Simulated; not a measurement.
# O6Tl7, r2SCAN: a self-consistent calculation at fixed positions

Program: an electronic-structure code (development build), plane waves with its own PAW datasets. The cell is a known structure type with other elements put in, then strained and with its atoms displaced. It was generated, and needn't be a real material.

## Input

Lengths are in Å, energies in eV and positions fractional. Keys for the starting density, mixing and convergence are left out.

```yaml
crystal:
  lattice:
    - [4.76895, 2.759342, 3.109668]
    - [-4.741045, 2.726295, 3.096115]
    - [-0.014667, -5.528327, 3.140752]
  atoms:
    - { symbol: O, position: [0.272837, 0.931466, 0.113439] }
    - { symbol: O, position: [0.122083, 0.284197, 0.97213] }
    - { symbol: O, position: [0.980199, 0.124578, 0.26829] }
    - { symbol: O, position: [0.689558, 0.032462, 0.880997] }
    - { symbol: O, position: [0.878375, 0.702256, 0.067525] }
    - { symbol: O, position: [0.037658, 0.897999, 0.725326] }
    - { symbol: Tl, position: [0.156547, 0.289963, 0.565012] }
    - { symbol: Tl, position: [0.569448, 0.152257, 0.296366] }
    - { symbol: Tl, position: [0.278239, 0.572598, 0.15131] }
    - { symbol: Tl, position: [0.849688, 0.722009, 0.444179] }
    - { symbol: Tl, position: [0.445561, 0.849979, 0.718961] }
    - { symbol: Tl, position: [0.712307, 0.451481, 0.85804] }
    - { symbol: Tl, position: [0.997404, 0.009719, 0.977335] }
kpoints:
  mp_grid: { grid: [3, 3, 3], shift: [0.5, 0.5, 0.0] }
magnetization:
  spin_polarized: false
scf:
  occupations: { method: fermi_dirac }
  lower_state_search: "off"
hamiltonian:
  pseudopotentials: { kind: paw }
  xc: r2scan
basis:
  ecutwfc: 500
```

## Result

- Free energy: -83604.1745 eV per cell, -6431.0903 eV per atom (its zero depends on the PAW datasets)
- Energy extrapolated to zero smearing: -83604.1202 eV per cell
- Valence electrons: 127
- k-points at the start of the run: 14
- Spin: not polarised

Electrons near each atom are the smooth valence density's integral over a sphere (radii in Å: O 0.95, Tl 1.40). The spheres may overlap, only waves up to 11 Å⁻¹ are summed, and the values aren't ionic charges.

| Atom | Electrons |
|---|---|
| O 1 | 5.67 |
| O 2 | 5.82 |
| O 3 | 5.71 |
| O 4 | 5.80 |
| O 5 | 5.69 |
| O 6 | 5.89 |
| Tl 7 | 11.27 |
| Tl 8 | 11.21 |
| Tl 9 | 11.31 |
| Tl 10 | 11.30 |
| Tl 11 | 11.54 |
| Tl 12 | 11.39 |
| Tl 13 | 13.07 |

Long-wave Fourier components of the smooth valence density, as its integral over the cell times exp(-iG·r), in electrons:

| h k l | d, Å | Re | Im |
|---|---|---|---|
| 0 0 1 | 6.222 | 16.0 | 0.73 |
| 1 0 0 | 6.187 | 15.0 | -0.24 |
| 0 1 0 | 6.151 | 15.0 | 1.42 |
| 1 0 -1 | 4.785 | 10.1 | 0.84 |
| 0 1 -1 | 4.756 | 7.92 | -1.52 |
| 1 -1 0 | 4.755 | 9.29 | 1.10 |
| 1 0 1 | 4.075 | 0.32 | -1.85 |
| 0 1 1 | 4.072 | -0.21 | 2.96 |
| 1 1 0 | 4.053 | -1.07 | -1.05 |
| 1 -1 -1 | 3.784 | -0.36 | -2.13 |
| 1 -1 1 | 3.772 | -1.65 | 2.97 |
| 1 1 -1 | 3.769 | 0.89 | -2.39 |
| 1 1 1 | 3.115 | 32.1 | -3.22 |
| 0 0 2 | 3.111 | -0.02 | 0.59 |

This state isn't known to be the ground state.
